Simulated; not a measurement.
# Hf4Te4Ge4, PBE: a self-consistent calculation at fixed positions

Program: an electronic-structure code (development build), plane waves with its own PAW datasets. The cell is strained, with displaced atoms. It was generated, and needn't be a real material.

## Input

Lengths are in Å, energies in eV and positions fractional. Keys for the starting density, mixing and convergence are left out.

```yaml
crystal:
  lattice:
    - [7.756894, 0.192529, -0.143422]
    - [0.096265, 3.946183, -0.042101]
    - [3.720943, 0.003795, 8.309134]
  atoms:
    - { symbol: Hf, position: [0.361177, 0.499825, 0.228095] }
    - { symbol: Hf, position: [0.871792, 0.515042, 0.238634] }
    - { symbol: Hf, position: [0.361346, 0.987639, 0.762762] }
    - { symbol: Hf, position: [0.838377, 0.994517, 0.773532] }
    - { symbol: Te, position: [0.209539, 0.500448, 0.619985] }
    - { symbol: Te, position: [0.705483, 0.490174, 0.60293] }
    - { symbol: Te, position: [0.061943, 0.002235, 0.375246] }
    - { symbol: Te, position: [0.551542, 0.973818, 0.360451] }
    - { symbol: Ge, position: [0.004645, 0.005462, 0.995052] }
    - { symbol: Ge, position: [0.499528, 0.974772, 0.991637] }
    - { symbol: Ge, position: [0.251387, 0.496183, 0.002579] }
    - { symbol: Ge, position: [0.726741, 0.494551, 0.009805] }
kpoints:
  mp_grid: { grid: [3, 5, 2], shift: [0.5, 0.5, 0.0] }
magnetization:
  spin_polarized: false
scf:
  occupations: { method: fermi_dirac }
  lower_state_search: "off"
hamiltonian:
  pseudopotentials: { kind: paw }
  xc: pbe
basis:
  ecutwfc: 420
```

## Result

- Free energy: -107991.4811 eV per cell, -8999.2901 eV per atom (its zero depends on the PAW datasets)
- Energy extrapolated to zero smearing: -107991.4307 eV per cell
- Valence electrons: 224
- k-points at the start of the run: 16
- Spin: not polarised

Electrons near each atom are the smooth valence density's integral over a sphere (radii in Å: Hf 1.40, Te 1.40, Ge 1.40). The spheres may overlap, only waves up to 11 Å⁻¹ are summed, and the values aren't ionic charges.

| Atom | Electrons |
|---|---|
| Hf 1 | 24.10 |
| Hf 2 | 23.96 |
| Hf 3 | 24.01 |
| Hf 4 | 23.97 |
| Te 5 | 14.21 |
| Te 6 | 14.25 |
| Te 7 | 14.26 |
| Te 8 | 14.20 |
| Ge 9 | 13.07 |
| Ge 10 | 13.28 |
| Ge 11 | 13.22 |
| Ge 12 | 13.16 |

Long-wave Fourier components of the smooth valence density, as its integral over the cell times exp(-iG·r), in electrons:

| h k l | d, Å | Re | Im |
|---|---|---|---|
| 0 0 1 | 8.375 | 21.1 | -2.74 |
| 1 0 0 | 7.130 | -4.29 | -0.59 |
| 1 0 1 | 6.935 | -3.78 | -3.41 |
| 1 0 -1 | 4.610 | -0.98 | 2.63 |
| 1 0 2 | 4.453 | -2.50 | 2.96 |
| 0 0 2 | 4.188 | -33.5 | 1.16 |
| 0 1 0 | 3.942 | -0.29 | 5.94 |
| 2 0 1 | 3.873 | 0.19 | -7.81 |
| 0 1 -1 | 3.595 | 1.05 | -47.9 |
| 2 0 0 | 3.565 | -17.8 | 45.8 |
| 0 1 1 | 3.539 | 3.41 | 48.7 |
| 1 1 0 | 3.531 | -1.79 | -1.18 |
| 1 1 1 | 3.480 | 0.07 | 4.21 |
| 2 0 2 | 3.467 | 13.8 | -40.3 |

This state isn't known to be the ground state.
